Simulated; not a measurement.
# CrF3K, HSE06: a self-consistent calculation at fixed positions

Program: an electronic-structure code (development build), plane waves with its own PAW datasets. The cell is a known structure type with other elements put in, at an estimated volume. It was generated, and needn't be a real material.

## Input

Lengths are in Å, energies in eV and positions fractional. Keys for the starting density, mixing and convergence are left out.

```yaml
crystal:
  lattice:
    - [4.22273076, 0.0, 0.0]
    - [0.0, 4.22273076, 0.0]
    - [0.0, 0.0, 4.22273076]
  atoms:
    - { symbol: Cr, position: [0.5, 0.5, 0.5], spin: 3.0 }
    - { symbol: F, position: [0.0, 0.5, 0.5] }
    - { symbol: F, position: [0.5, 0.0, 0.5] }
    - { symbol: F, position: [0.5, 0.5, 0.0] }
    - { symbol: K, position: [0.0, 0.0, 0.0] }
kpoints:
  mp_grid: { grid: [4, 4, 4], shift: [0, 0, 0] }
magnetization:
  spin_polarized: true
scf:
  occupations: { method: fermi_dirac }
hamiltonian:
  pseudopotentials: { kind: paw }
  xc: hse06
basis:
  ecutwfc: 420
```

## Result

- Free energy: -7345.0472 eV per cell, -1469.0094 eV per atom (its zero depends on the PAW datasets)
- Energy extrapolated to zero smearing: -7345.0471 eV per cell
- Valence electrons: 44
- k-points at the start of the run: 10
- Spin: collinear
- Total spin moment of the cell: about 4.0 μB

Electrons near each atom are the smooth valence density's integral over a sphere (radii in Å: Cr 1.40, F 0.96, K 1.40). The spheres may overlap, only waves up to 11 Å⁻¹ are summed, and the values aren't ionic charges. The spin moments are the program's own, from other spheres that don't overlap.

| Atom | Electrons | Spin moment, μB |
|---|---|---|
| Cr 1 | 13.13 | 3.29 |
| F 2 | 6.76 | 0.05 |
| F 3 | 6.76 | 0.05 |
| F 4 | 6.75 | 0.01 |
| K 5 | 7.80 | 0.00 |

Long-wave Fourier components of the smooth valence density, as its integral over the cell times exp(-iG·r), in electrons:

| h k l | d, Å | Re | Im |
|---|---|---|---|
| 0 0 1 | 4.223 | -11.0 | 0.00 |
| 0 1 0 | 4.223 | -10.9 | 0.00 |
| 1 0 0 | 4.223 | -10.9 | 0.00 |
| 0 1 1 | 2.986 | 8.85 | 0.00 |
| 0 1 -1 | 2.986 | 8.85 | 0.00 |
| 1 0 1 | 2.986 | 8.85 | 0.00 |
| 1 0 -1 | 2.986 | 8.85 | 0.00 |
| 1 1 0 | 2.986 | 8.75 | 0.00 |
| 1 -1 0 | 2.986 | 8.75 | 0.00 |
| 1 1 1 | 2.438 | 10.4 | 0.00 |
| 1 1 -1 | 2.438 | 10.4 | 0.00 |
| 1 -1 1 | 2.438 | 10.4 | 0.00 |
| 1 -1 -1 | 2.438 | 10.4 | 0.00 |
| 0 0 2 | 2.111 | 23.3 | 0.00 |

A later search on this cell and these settings reached a state 10 meV per atom lower, so the state above isn't the ground state. A hybrid can settle in a wrong state on a partly filled d or f shell, so these values are doubtful.
